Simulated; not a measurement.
# Ba2Ag2Bi2, a composed functional: a self-consistent calculation at fixed positions

Program: an electronic-structure code (development build), plane waves with its own PAW datasets. The cell matches entry 2200912 of the Crystallography Open Database, at 1.026 times its volume per atom.

## Input

Lengths are in Å, energies in eV and positions fractional. Keys for the starting density, mixing and convergence are left out.

```yaml
crystal:
  lattice:
    - [4.98488101, 0.0, 0.0]
    - [-2.4924405, 4.31703626, 0.0]
    - [0.0, 0.0, 9.20371845]
  atoms:
    - { symbol: Ba, position: [0.0, 0.0, 0.0] }
    - { symbol: Ba, position: [0.0, 0.0, 0.5] }
    - { symbol: Ag, position: [0.3333, 0.6667, 0.25] }
    - { symbol: Ag, position: [0.6666, 0.3333, 0.75] }
    - { symbol: Bi, position: [0.3333, 0.6667, 0.75] }
    - { symbol: Bi, position: [0.6666, 0.3333, 0.25] }
kpoints:
  mp_grid: { grid: [4, 4, 2], shift: [0.0, 0.0, 0.5] }
magnetization:
  spin_polarized: false
scf:
  occupations: { method: fermi_dirac }
  lower_state_search: "off"
hamiltonian:
  pseudopotentials: { kind: paw }
  xc:
    exchange: { pbe: { weight: 1.0, kappa: 1.181, mu: 0.2038 } }
    correlation: pbe
basis:
  ecutwfc: 420
```

## Result

- Free energy: -51804.1800 eV per cell, -8634.0300 eV per atom (its zero depends on the PAW datasets)
- Energy extrapolated to zero smearing: -51804.1592 eV per cell
- Valence electrons: 88
- k-points at the start of the run: 7
- Spin: not polarised

Electrons near each atom are the smooth valence density's integral over a sphere (radii in Å: Ba 1.40, Ag 1.40, Bi 1.40). The spheres may overlap, only waves up to 11 Å⁻¹ are summed, and the values aren't ionic charges.

| Atom | Electrons |
|---|---|
| Ba 1 | 7.35 |
| Ba 2 | 7.35 |
| Ag 3 | 18.04 |
| Ag 4 | 18.04 |
| Bi 5 | 12.97 |
| Bi 6 | 12.97 |

Long-wave Fourier components of the smooth valence density, as its integral over the cell times exp(-iG·r), in electrons:

| h k l | d, Å | Re | Im |
|---|---|---|---|
| 0 0 2 | 4.602 | -42.0 | 0.00 |
| 0 1 0 | 4.317 | -15.1 | 0.00 |
| 1 0 0 | 4.317 | -15.1 | -0.01 |
| 1 -1 0 | 4.317 | -15.1 | -0.01 |
| 0 1 1 | 3.908 | 8.07 | 0.00 |
| 0 1 -1 | 3.908 | -8.07 | 0.00 |
| 1 0 1 | 3.908 | -8.07 | 0.00 |
| 1 0 -1 | 3.908 | 8.07 | 0.00 |
| 1 -1 1 | 3.908 | 8.07 | 0.00 |
| 1 -1 -1 | 3.908 | -8.07 | 0.00 |
| 0 1 2 | 3.148 | 28.8 | 0.00 |
| 0 1 -2 | 3.148 | 28.8 | 0.00 |
| 1 0 2 | 3.148 | 28.8 | 0.01 |
| 1 0 -2 | 3.148 | 28.8 | 0.01 |

This state isn't known to be the ground state.
